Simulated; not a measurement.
# La2Pb2O2P2, PBE: a self-consistent calculation at fixed positions

Program: an electronic-structure code (development build), plane waves with its own PAW datasets. The cell is a known structure type with other elements put in, at an estimated volume. It was generated, and needn't be a real material.

## Input

Lengths are in Å, energies in eV and positions fractional. Keys for the starting density, mixing and convergence are left out.

```yaml
crystal:
  lattice:
    - [4.374454, 0.0, 0.0]
    - [0.0, 4.374454, 0.0]
    - [0.0, 0.0, 8.757342]
  atoms:
    - { symbol: La, position: [0.25, 0.25, 0.1531] }
    - { symbol: La, position: [0.75, 0.75, 0.8469] }
    - { symbol: Pb, position: [0.75, 0.25, 0.5] }
    - { symbol: Pb, position: [0.25, 0.75, 0.5] }
    - { symbol: O, position: [0.75, 0.25, 0.0] }
    - { symbol: O, position: [0.25, 0.75, 0.0] }
    - { symbol: P, position: [0.25, 0.25, 0.626] }
    - { symbol: P, position: [0.75, 0.75, 0.374] }
kpoints:
  mp_grid: { grid: [4, 4, 2], shift: [0.5, 0.5, 0.5] }
magnetization:
  spin_polarized: false
scf:
  occupations: { method: fermi_dirac }
  lower_state_search: "off"
hamiltonian:
  pseudopotentials: { kind: paw }
  xc: pbe
basis:
  ecutwfc: 420
```

## Result

- Free energy: -38960.5584 eV per cell, -4870.0698 eV per atom (its zero depends on the PAW datasets)
- Energy extrapolated to zero smearing: -38960.5311 eV per cell
- Valence electrons: 72
- k-points at the start of the run: 3
- Spin: not polarised

Electrons near each atom are the smooth valence density's integral over a sphere (radii in Å: La 1.40, Pb 1.40, O 0.95, P 1.39). The spheres may overlap, only waves up to 11 Å⁻¹ are summed, and the values aren't ionic charges.

| Atom | Electrons |
|---|---|
| La 1 | 8.10 |
| La 2 | 8.10 |
| Pb 3 | 12.61 |
| Pb 4 | 12.61 |
| O 5 | 5.57 |
| O 6 | 5.57 |
| P 7 | 5.00 |
| P 8 | 5.00 |

Long-wave Fourier components of the smooth valence density, as its integral over the cell times exp(-iG·r), in electrons:

| h k l | d, Å | Re | Im |
|---|---|---|---|
| 0 0 1 | 8.757 | -9.24 | 0.00 |
| 0 0 2 | 4.379 | 26.5 | 0.00 |
| 0 1 1 | 3.913 | -5.36 | 0.00 |
| 0 1 -1 | 3.913 | 5.36 | 0.00 |
| 1 0 1 | 3.913 | -5.36 | 0.00 |
| 1 0 -1 | 3.913 | 5.36 | 0.00 |
| 0 1 2 | 3.095 | -11.8 | 0.00 |
| 0 1 -2 | 3.095 | 11.8 | 0.00 |
| 1 0 2 | 3.095 | -11.8 | 0.00 |
| 1 0 -2 | 3.095 | 11.8 | 0.00 |
| 1 1 0 | 3.093 | 12.5 | 0.00 |
| 1 -1 0 | 3.093 | -12.5 | 0.00 |
| 0 0 3 | 2.919 | -10.6 | 0.00 |
| 1 1 1 | 2.917 | -7.57 | 0.00 |

This state isn't known to be the ground state.
